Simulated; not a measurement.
# Co2Mn2, r2SCAN +U: a self-consistent calculation at fixed positions

Program: an electronic-structure code (development build), plane waves with its own PAW datasets. The cell is a known structure type with other elements put in, at an estimated volume. It was generated, and needn't be a real material.

## Input

Lengths are in Å, energies in eV and positions fractional. Keys for the starting density, mixing and convergence are left out.

```yaml
crystal:
  lattice:
    - [2.99990588, 0.0, 0.0]
    - [0.0, 2.99990588, 0.0]
    - [0.0, 0.0, 5.68225437]
  atoms:
    - { symbol: Co, position: [0.0, 0.5, 0.65] }
    - { symbol: Co, position: [0.5, 0.0, 0.35] }
    - { symbol: Mn, position: [0.0, 0.5, 0.1] }
    - { symbol: Mn, position: [0.5, 0.0, 0.9] }
kpoints:
  mp_grid: { grid: [6, 6, 3], shift: [0.0, 0.0, 0.5] }
magnetization:
  spin_polarized: false
scf:
  occupations: { method: fermi_dirac, width: 0.0925 }
  lower_state_search: "off"
hamiltonian:
  pseudopotentials: { kind: paw }
  xc: r2scan
  hubbard:
    projectors: all-electron-ortho-atomic
    sites:
      - { species: Co, l: d, u_eff: 5.07 }
      - { species: Mn, l: d, u_eff: 4.86 }
basis:
  ecutwfc: 500
```

## Result

- Free energy: -18051.2068 eV per cell, -4512.8017 eV per atom (its zero depends on the PAW datasets)
- Energy extrapolated to zero smearing: -18051.1616 eV per cell
- Valence electrons: 64
- k-points at the start of the run: 20
- Spin: not polarised

Electrons near each atom are the smooth valence density's integral over a sphere (radii in Å: Co 1.39, Mn 1.40). The spheres may overlap, only waves up to 11 Å⁻¹ are summed, and the values aren't ionic charges.

| Atom | Electrons |
|---|---|
| Co 1 | 16.60 |
| Co 2 | 16.60 |
| Mn 3 | 14.92 |
| Mn 4 | 14.92 |

Eigenvalues of the Hubbard occupation matrices (for one spin):

- Co 1 3d: 0.18 0.92 0.93 0.93 0.97
- Co 2 3d: 0.18 0.92 0.93 0.93 0.97
- Mn 3 3d: 0.11 0.18 0.88 0.89 0.89
- Mn 4 3d: 0.11 0.18 0.88 0.89 0.89

Long-wave Fourier components of the smooth valence density, as its integral over the cell times exp(-iG·r), in electrons:

| h k l | d, Å | Re | Im |
|---|---|---|---|
| 0 0 1 | 5.682 | 3.46 | 0.00 |
| 0 0 2 | 2.841 | -1.28 | 0.00 |
| 0 1 1 | 2.653 | 0.00 | -7.87 |
| 0 1 -1 | 2.653 | 0.00 | 7.87 |
| 1 0 1 | 2.653 | 0.00 | 7.87 |
| 1 0 -1 | 2.653 | 0.00 | -7.87 |
| 1 1 0 | 2.121 | -36.2 | 0.00 |
| 1 -1 0 | 2.121 | -36.2 | 0.00 |
| 0 1 2 | 2.063 | 0.00 | 33.3 |
| 0 1 -2 | 2.063 | 0.00 | -33.3 |
| 1 0 2 | 2.063 | 0.00 | -33.3 |
| 1 0 -2 | 2.063 | 0.00 | 33.3 |
| 1 1 1 | 1.987 | -0.79 | 0.00 |
| 1 1 -1 | 1.987 | -0.79 | 0.00 |

A later search on this cell and these settings reached a state 44 meV per atom lower, so the state above isn't the ground state.
